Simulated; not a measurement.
# Ba3Tm4O9, PBE: a self-consistent calculation at fixed positions

Program: an electronic-structure code (development build), plane waves with its own PAW datasets. The cell is disordered. It was generated, and needn't be a real material.

## Input

Lengths are in Å, energies in eV and positions fractional. Keys for the starting density, mixing and convergence are left out.

```yaml
crystal:
  lattice:
    - [6.623338, -0.542919, -0.486023]
    - [-0.029231, 7.071711, -0.028911]
    - [-0.991255, 0.222611, 6.22395]
  atoms:
    - { symbol: Ba, position: [0.384204, 0.196845, 0.873826] }
    - { symbol: Ba, position: [0.751695, 0.100939, 0.33925] }
    - { symbol: Ba, position: [0.662559, 0.655652, 0.104541] }
    - { symbol: Tm, position: [0.922048, 0.97151, 0.851669] }
    - { symbol: Tm, position: [0.602917, 0.523237, 0.590146] }
    - { symbol: Tm, position: [0.262018, 0.752031, 0.710789] }
    - { symbol: Tm, position: [0.024013, 0.376311, 0.060633] }
    - { symbol: O, position: [0.92737, 0.473599, 0.388681] }
    - { symbol: O, position: [0.436044, 0.358905, 0.25155] }
    - { symbol: O, position: [0.147331, 0.255089, 0.493058] }
    - { symbol: O, position: [0.056767, 0.714023, 0.077051] }
    - { symbol: O, position: [0.696687, 0.210227, 0.704222] }
    - { symbol: O, position: [0.403137, 0.188667, 0.441224] }
    - { symbol: O, position: [0.496756, 0.996487, 0.590656] }
    - { symbol: O, position: [0.94066, 0.634938, 0.800798] }
    - { symbol: O, position: [0.193499, 0.785981, 0.320165] }
kpoints:
  mp_grid: { grid: [3, 3, 3], shift: [0.5, 0.5, 0.0] }
magnetization:
  spin_polarized: false
scf:
  occupations: { method: fermi_dirac }
  lower_state_search: "off"
hamiltonian:
  pseudopotentials: { kind: paw }
  xc: pbe
basis:
  ecutwfc: 420
```

## Result

- Free energy: -74593.1505 eV per cell, -4662.0719 eV per atom (its zero depends on the PAW datasets)
- Energy extrapolated to zero smearing: -74592.3995 eV per cell
- Valence electrons: 176
- k-points at the start of the run: 14
- Spin: not polarised

Electrons near each atom are the smooth valence density's integral over a sphere (radii in Å: Ba 1.40, Tm 1.40, O 0.95). The spheres may overlap, only waves up to 11 Å⁻¹ are summed, and the values aren't ionic charges.

| Atom | Electrons |
|---|---|
| Ba 1 | 7.54 |
| Ba 2 | 7.46 |
| Ba 3 | 7.51 |
| Tm 4 | 21.02 |
| Tm 5 | 20.90 |
| Tm 6 | 20.92 |
| Tm 7 | 20.90 |
| O 8 | 5.46 |
| O 9 | 5.56 |
| O 10 | 5.38 |
| O 11 | 5.53 |
| O 12 | 5.57 |
| O 13 | 5.42 |
| O 14 | 5.52 |
| O 15 | 5.60 |
| O 16 | 5.44 |

Long-wave Fourier components of the smooth valence density, as the integral over the cell of the density times exp(-iG·r), in electrons:

| h k l | d, Å | Re | Im |
|---|---|---|---|
| 0 1 0 | 7.045 | -14.4 | 1.05 |
| 1 0 0 | 6.462 | 14.9 | 0.00 |
| 0 0 1 | 6.135 | -1.38 | 28.8 |
| 1 0 -1 | 5.067 | 41.2 | 6.01 |
| 1 -1 0 | 4.965 | -5.82 | -6.80 |
| 0 1 1 | 4.656 | -16.6 | 16.1 |
| 0 1 -1 | 4.598 | 27.4 | -15.9 |
| 1 1 0 | 4.583 | 16.5 | 0.46 |
| 1 -1 -1 | 4.264 | -5.08 | 12.9 |
| 1 0 1 | 4.013 | 40.6 | -3.72 |
| 1 1 -1 | 3.978 | -11.6 | -20.6 |
| 1 -1 1 | 3.551 | 7.03 | 19.6 |
| 0 2 0 | 3.523 | -1.37 | 4.02 |
| 1 1 1 | 3.427 | -17.1 | 41.0 |

This state isn't known to be the ground state. Spin polarisation was switched off, and a magnetic state may lie much lower.
